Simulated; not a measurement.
# Pt4P8, r2SCAN: a self-consistent calculation at fixed positions

Program: an electronic-structure code (development build), plane waves with its own PAW datasets. The cell is a slab in vacuum. It was generated, and needn't be a real material.

## Input

Lengths are in Å, energies in eV and positions fractional. Keys for the starting density, mixing and convergence are left out.

```yaml
crystal:
  lattice:
    - [5.800054, 0.0, 0.0]
    - [0.065579, -5.736313, 0.0]
    - [0.0, 0.0, 22.31416282]
  atoms:
    - { symbol: Pt, position: [0.003171, 0.986115, 0.47908442] }
    - { symbol: Pt, position: [0.045877, 0.486497, 0.61907601] }
    - { symbol: Pt, position: [0.526908, 0.506422, 0.476112] }
    - { symbol: Pt, position: [0.550007, 0.00147, 0.6005649] }
    - { symbol: P, position: [0.366863, 0.339533, 0.57801097] }
    - { symbol: P, position: [0.629344, 0.106734, 0.4465934] }
    - { symbol: P, position: [0.113551, 0.853082, 0.38092399] }
    - { symbol: P, position: [0.908404, 0.578706, 0.51166832] }
    - { symbol: P, position: [0.642482, 0.626674, 0.38342133] }
    - { symbol: P, position: [0.418255, 0.901131, 0.50190617] }
    - { symbol: P, position: [0.901867, 0.104174, 0.57807233] }
    - { symbol: P, position: [0.134002, 0.356933, 0.44563078] }
kpoints:
  mp_grid: { grid: [3, 3, 1], shift: [0.0, 0.5, 0.0] }
magnetization:
  spin_polarized: false
scf:
  occupations: { method: fermi_dirac }
  lower_state_search: "off"
hamiltonian:
  pseudopotentials: { kind: paw }
  xc: r2scan
efield:
  axis: 3
  dipole_correction: true
  amplitude: -0.29
basis:
  ecutwfc: 500
```

## Result

- Free energy: -56215.8660 eV per cell, -4684.6555 eV per atom (its zero depends on the PAW datasets)
- Energy extrapolated to zero smearing: -56215.7606 eV per cell
- Valence electrons: 112
- k-points at the start of the run: 5
- Spin: not polarised

Electrons near each atom are the smooth valence density's integral over a sphere (radii in Å: Pt 1.40, P 1.39). The spheres may overlap, only waves up to 11 Å⁻¹ are summed, and the values aren't ionic charges.

| Atom | Electrons |
|---|---|
| Pt 1 | 17.33 |
| Pt 2 | 16.92 |
| Pt 3 | 17.29 |
| Pt 4 | 17.17 |
| P 5 | 4.73 |
| P 6 | 4.75 |
| P 7 | 4.01 |
| P 8 | 4.56 |
| P 9 | 4.10 |
| P 10 | 4.87 |
| P 11 | 4.71 |
| P 12 | 4.45 |

Long-wave Fourier components of the smooth valence density, as the integral over the cell of the density times exp(-iG·r), in electrons:

| h k l | d, Å | Re | Im |
|---|---|---|---|
| 0 0 1 | 22.314 | -97.6 | 12.9 |
| 0 0 2 | 11.157 | 62.0 | -17.6 |
| 0 0 3 | 7.438 | -22.9 | 10.6 |
| 1 0 0 | 5.800 | 1.19 | 2.64 |
| 0 1 0 | 5.736 | 0.99 | -0.60 |
| 1 0 1 | 5.613 | 1.05 | -1.10 |
| 1 0 -1 | 5.613 | -0.80 | -4.59 |
| 0 0 4 | 5.579 | -3.02 | 5.66 |
| 0 1 1 | 5.556 | 3.57 | -0.05 |
| 0 1 -1 | 5.556 | -7.69 | 1.51 |
| 1 0 2 | 5.146 | -3.94 | 1.59 |
| 1 0 -2 | 5.146 | -1.71 | 4.74 |
| 0 1 2 | 5.101 | -3.82 | -0.99 |
| 0 1 -2 | 5.101 | 12.1 | -0.43 |

This state isn't known to be the ground state.
